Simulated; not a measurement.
# CuCrS2, a composed functional: a self-consistent calculation at fixed positions

Program: an electronic-structure code (development build), plane waves with its own PAW datasets. The cell is strained, with displaced atoms. It was generated, and needn't be a real material.

## Input

Lengths are in Å, energies in eV and positions fractional. Keys for the starting density, mixing and convergence are left out.

```yaml
crystal:
  lattice:
    - [1.803968, 3.08431, 0.03494]
    - [-1.732106, 3.04282, 0.037417]
    - [-0.02838, -1.967731, 6.234006]
  atoms:
    - { symbol: Cu, position: [0.179582, 0.110209, 0.453397], spin: 1.0 }
    - { symbol: Cr, position: [0.033484, 0.933567, 0.962996], spin: -3.0 }
    - { symbol: S, position: [0.228289, 0.318947, 0.772668] }
    - { symbol: S, position: [0.688353, 0.757879, 0.195977] }
kpoints:
  mp_grid: { grid: [6, 6, 3], shift: [0, 0, 0] }
magnetization:
  spin_polarized: true
scf:
  occupations: { method: fermi_dirac, width: 0.0821 }
hamiltonian:
  pseudopotentials: { kind: paw }
  xc:
    exchange: pbe
    correlation: pbe
    exx: [{ coeff: 0.237, omega: 0.434 }, { coeff: 0.119 }]
basis:
  ecutwfc: 420
```

## Result

- Free energy: -11808.2712 eV per cell, -2952.0678 eV per atom (its zero depends on the PAW datasets)
- Energy extrapolated to zero smearing: -11808.2712 eV per cell
- Valence electrons: 45
- k-points at the start of the run: 56
- Spin: collinear
- Total spin moment of the cell: about -3.0 μB

Electrons near each atom are the smooth valence density's integral over a sphere (radii in Å: Cu 1.40, Cr 1.40, S 1.32). The spheres may overlap, only waves up to 11 Å⁻¹ are summed, and the values aren't ionic charges. The spin moments are the program's own, from other spheres that don't overlap.

| Atom | Electrons | Spin moment, μB |
|---|---|---|
| Cu 1 | 18.65 | 0.01 |
| Cr 2 | 13.50 | -2.56 |
| S 3 | 5.82 | 0.06 |
| S 4 | 5.43 | 0.04 |

Long-wave Fourier components of the smooth valence density, as the integral over the cell of the density times exp(-iG·r), in electrons:

| h k l | d, Å | Re | Im |
|---|---|---|---|
| 0 0 1 | 6.257 | -2.43 | -1.99 |
| 0 0 2 | 3.128 | 16.0 | 11.5 |
| 1 0 0 | 3.057 | 14.8 | -15.5 |
| 1 1 -1 | 3.011 | 17.3 | 12.3 |
| 0 1 0 | 2.999 | 18.7 | -5.33 |
| 1 1 0 | 2.932 | 0.55 | -12.2 |
| 1 0 -1 | 2.929 | 1.12 | 9.46 |
| 0 1 -1 | 2.873 | -3.61 | 15.3 |
| 1 0 1 | 2.595 | 2.72 | 11.6 |
| 0 1 1 | 2.562 | -2.46 | 9.86 |
| 1 1 -2 | 2.537 | 1.64 | -11.8 |
| 1 1 1 | 2.401 | 4.92 | 16.2 |
| 1 0 -2 | 2.375 | 3.14 | -17.8 |
| 0 1 -2 | 2.343 | 10.7 | -12.2 |

This state isn't known to be the ground state. A hybrid can settle in a wrong state on a partly filled d or f shell, so these values are doubtful.
